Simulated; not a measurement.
# CH2, B3LYP: a self-consistent calculation at fixed positions

Program: an electronic-structure code (development build), plane waves with its own PAW datasets. The system is an isolated atom, molecule or cluster in a periodic box.

## Input

Lengths are in Å, energies in eV and positions fractional. Keys for the starting density, mixing and convergence are left out.

```yaml
crystal:
  lattice:
    - [7.984828, 0.0, 0.0]
    - [0.0, 8.179884, 0.0]
    - [0.0, 0.0, 9.785848]
  atoms:
    - { symbol: C, position: [0.472767797, 0.537370984, 0.502906643], spin: 2.0 }
    - { symbol: H, position: [0.488771906, 0.462629016, 0.409492204] }
    - { symbol: H, position: [0.527232203, 0.472329639, 0.590507796] }
kpoints:
  mp_grid: { grid: [1, 1, 1], shift: [0, 0, 0] }
magnetization:
  spin_polarized: true
scf:
  occupations: { method: fermi_dirac, width: 0.0707 }
hamiltonian:
  pseudopotentials: { kind: paw }
  xc: b3lyp
basis:
  ecutwfc: 420
```

## Result

- Free energy: -280.1890 eV per cell, -93.3963 eV per atom (its zero depends on the PAW datasets)
- Valence electrons: 6
- k-points at the start of the run: 1
- Spin: collinear
- Total spin moment of the cell: about 2.0 μB

Electrons near each atom are the smooth valence density's integral over a sphere (radii in Å: C 1.06, H 0.66). The spheres may overlap, only waves up to 11 Å⁻¹ are summed, and the values aren't ionic charges. The spin moments are the program's own, from other spheres that don't overlap.

| Atom | Electrons | Spin moment, μB |
|---|---|---|
| C 1 | 3.73 | 0.37 |
| H 2 | 0.84 | 0.02 |
| H 3 | 0.85 | 0.02 |

Long-wave Fourier components of the smooth valence density, as its integral over the cell times exp(-iG·r), in electrons:

| h k l | d, Å | Re | Im |
|---|---|---|---|
| 0 0 1 | 9.786 | -5.42 | 0.07 |
| 0 1 0 | 8.180 | -5.42 | 0.56 |
| 1 0 0 | 7.985 | -5.44 | -0.57 |
| 0 1 1 | 6.276 | 4.86 | -0.63 |
| 0 1 -1 | 6.276 | 4.93 | -0.49 |
| 1 0 1 | 6.187 | 4.83 | 0.48 |
| 1 0 -1 | 6.187 | 5.00 | 0.60 |
| 1 1 0 | 5.714 | 5.05 | 0.02 |
| 1 -1 0 | 5.714 | 4.82 | 0.99 |
| 1 1 1 | 4.934 | -4.45 | 0.08 |
| 1 1 -1 | 4.934 | -4.68 | -0.07 |
| 1 -1 1 | 4.934 | -4.30 | -0.94 |
| 1 -1 -1 | 4.934 | -4.40 | -1.02 |
| 0 0 2 | 4.893 | 3.98 | -0.12 |

This state isn't known to be the ground state.
